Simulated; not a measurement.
# Sb2CeRh2, a composed functional: a self-consistent calculation at fixed positions

Program: an electronic-structure code (development build), plane waves with its own PAW datasets. The cell is a known structure type with other elements put in, at an estimated volume. It was generated, and needn't be a real material.

## Input

Lengths are in Å, energies in eV and positions fractional. Keys for the starting density, mixing and convergence are left out.

```yaml
crystal:
  lattice:
    - [0.0, 4.456646, 0.0]
    - [4.456646, 0.0, 0.0]
    - [2.228323, 2.228323, -5.053654]
  atoms:
    - { symbol: Sb, position: [0.375, 0.375, 0.25] }
    - { symbol: Sb, position: [0.625, 0.625, 0.75] }
    - { symbol: Ce, position: [0.0, 0.0, 0.0] }
    - { symbol: Rh, position: [0.75, 0.25, 0.5] }
    - { symbol: Rh, position: [0.25, 0.75, 0.5] }
kpoints:
  mp_grid: { grid: [3, 3, 2], shift: [0, 0, 0] }
magnetization:
  spin_polarized: false
scf:
  occupations: { method: fermi_dirac }
hamiltonian:
  pseudopotentials: { kind: paw }
  xc:
    exchange: pbe
    correlation: pbe
    exx: { coeff: 0.328, omega: 0.229 }
basis:
  ecutwfc: 420
```

## Result

The hybrid ran on the mesh above. Its free energy and density were then corrected to a 5×5×4 mesh, by adding the change that a PBE run showed between the two meshes.

- Free energy: -32374.2785 eV per cell, -6474.8557 eV per atom (its zero depends on the PAW datasets)
- Valence electrons: 76
- k-points at the start of the run: 8
- Spin: not polarised

Electrons near each atom are the smooth valence density's integral over a sphere (radii in Å: Sb 1.40, Ce 1.40, Rh 1.40). The spheres may overlap, only waves up to 11 Å⁻¹ are summed, and the values aren't ionic charges.

| Atom | Electrons |
|---|---|
| Sb 1 | 13.52 |
| Sb 2 | 13.52 |
| Ce 3 | 9.16 |
| Rh 4 | 16.57 |
| Rh 5 | 16.57 |

Long-wave Fourier components of the smooth valence density, as its integral over the cell times exp(-iG·r), in electrons:

| h k l | d, Å | Re | Im |
|---|---|---|---|
| 0 0 1 | 5.054 | -20.6 | 0.00 |
| 0 1 0 | 4.078 | -8.71 | 0.00 |
| 0 1 1 | 4.078 | -8.72 | 0.00 |
| 1 0 0 | 4.078 | -8.71 | 0.00 |
| 1 0 1 | 4.078 | -8.72 | 0.00 |
| 1 1 1 | 3.151 | 0.69 | 0.00 |
| 1 -1 0 | 3.151 | 0.69 | 0.00 |
| 0 1 2 | 2.688 | 14.9 | 0.00 |
| 0 1 -1 | 2.688 | 14.9 | 0.00 |
| 1 0 2 | 2.688 | 14.9 | 0.00 |
| 1 0 -1 | 2.688 | 14.9 | 0.00 |
| 1 1 0 | 2.674 | 22.9 | 0.00 |
| 1 1 2 | 2.674 | 22.9 | 0.00 |
| 1 -1 1 | 2.674 | 22.9 | 0.00 |

This state isn't known to be the ground state.
